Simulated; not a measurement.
# Sr3N6C3, LDA: a self-consistent calculation at fixed positions

Program: an electronic-structure code (development build), plane waves with its own PAW datasets. The cell is a slab in vacuum. It was generated, and needn't be a real material.

## Input

Lengths are in Å, energies in eV and positions fractional. Keys for the starting density, mixing and convergence are left out.

```yaml
crystal:
  lattice:
    - [3.921483, 0.0, 0.0]
    - [1.888965, 3.405485, 0.0]
    - [0.0, 0.0, 24.657906]
  atoms:
    - { symbol: Sr, position: [0.418716, 0.480106, 0.027858] }
    - { symbol: Sr, position: [0.102793, 0.159988, 0.229545] }
    - { symbol: Sr, position: [0.7242, 0.863082, 0.43446] }
    - { symbol: "N", position: [0.773007, 0.827757, 0.178616] }
    - { symbol: "N", position: [0.422849, 0.526026, 0.380839] }
    - { symbol: "N", position: [0.071989, 0.222726, 0.584727] }
    - { symbol: "N", position: [0.760495, 0.796255, 0.074993] }
    - { symbol: "N", position: [0.423586, 0.514637, 0.281141] }
    - { symbol: "N", position: [0.071298, 0.202626, 0.484462] }
    - { symbol: C, position: [0.77279, 0.84427, 0.127088] }
    - { symbol: C, position: [0.414418, 0.501645, 0.328533] }
    - { symbol: C, position: [0.056475, 0.199789, 0.535263] }
kpoints:
  mp_grid: { grid: [5, 5, 1], shift: [0.5, 0.5, 0.0] }
magnetization:
  spin_polarized: false
scf:
  occupations: { method: fermi_dirac }
  lower_state_search: "off"
hamiltonian:
  pseudopotentials: { kind: paw }
  xc: lda
basis:
  ecutwfc: 420
```

## Result

- Free energy: -13309.3155 eV per cell, -1109.1096 eV per atom (its zero depends on the PAW datasets)
- Energy extrapolated to zero smearing: -13309.2109 eV per cell
- Valence electrons: 72
- k-points at the start of the run: 13
- Spin: not polarised

Electrons near each atom are the smooth valence density's integral over a sphere (radii in Å: Sr 1.40, N 1.02, C 1.06). The spheres may overlap, only waves up to 11 Å⁻¹ are summed, and the values aren't ionic charges.

| Atom | Electrons |
|---|---|
| Sr 1 | 8.05 |
| Sr 2 | 8.09 |
| Sr 3 | 8.09 |
| N 4 | 5.20 |
| N 5 | 5.16 |
| N 6 | 5.01 |
| N 7 | 5.17 |
| N 8 | 5.45 |
| N 9 | 5.22 |
| C 10 | 4.85 |
| C 11 | 5.24 |
| C 12 | 5.15 |

Long-wave Fourier components of the smooth valence density, as the integral over the cell of the density times exp(-iG·r), in electrons:

| h k l | d, Å | Re | Im |
|---|---|---|---|
| 0 0 1 | 24.658 | -8.40 | -33.7 |
| 0 0 2 | 12.329 | 10.1 | -5.45 |
| 0 0 3 | 8.219 | -3.14 | -4.45 |
| 0 0 4 | 6.165 | 7.72 | -3.37 |
| 0 0 5 | 4.932 | 7.23 | -10.6 |
| 0 0 6 | 4.110 | -6.24 | -6.20 |
| 0 0 7 | 3.523 | 2.05 | -5.16 |
| 1 0 0 | 3.429 | 0.10 | 0.52 |
| 0 1 0 | 3.405 | -2.19 | -0.69 |
| 1 0 1 | 3.397 | -4.70 | 10.4 |
| 1 0 -1 | 3.397 | -8.88 | -0.40 |
| 0 1 1 | 3.373 | 2.95 | 12.0 |
| 0 1 -1 | 3.373 | -8.84 | 7.10 |
| 1 1 0 | 3.367 | -1.56 | -0.07 |

This state isn't known to be the ground state.
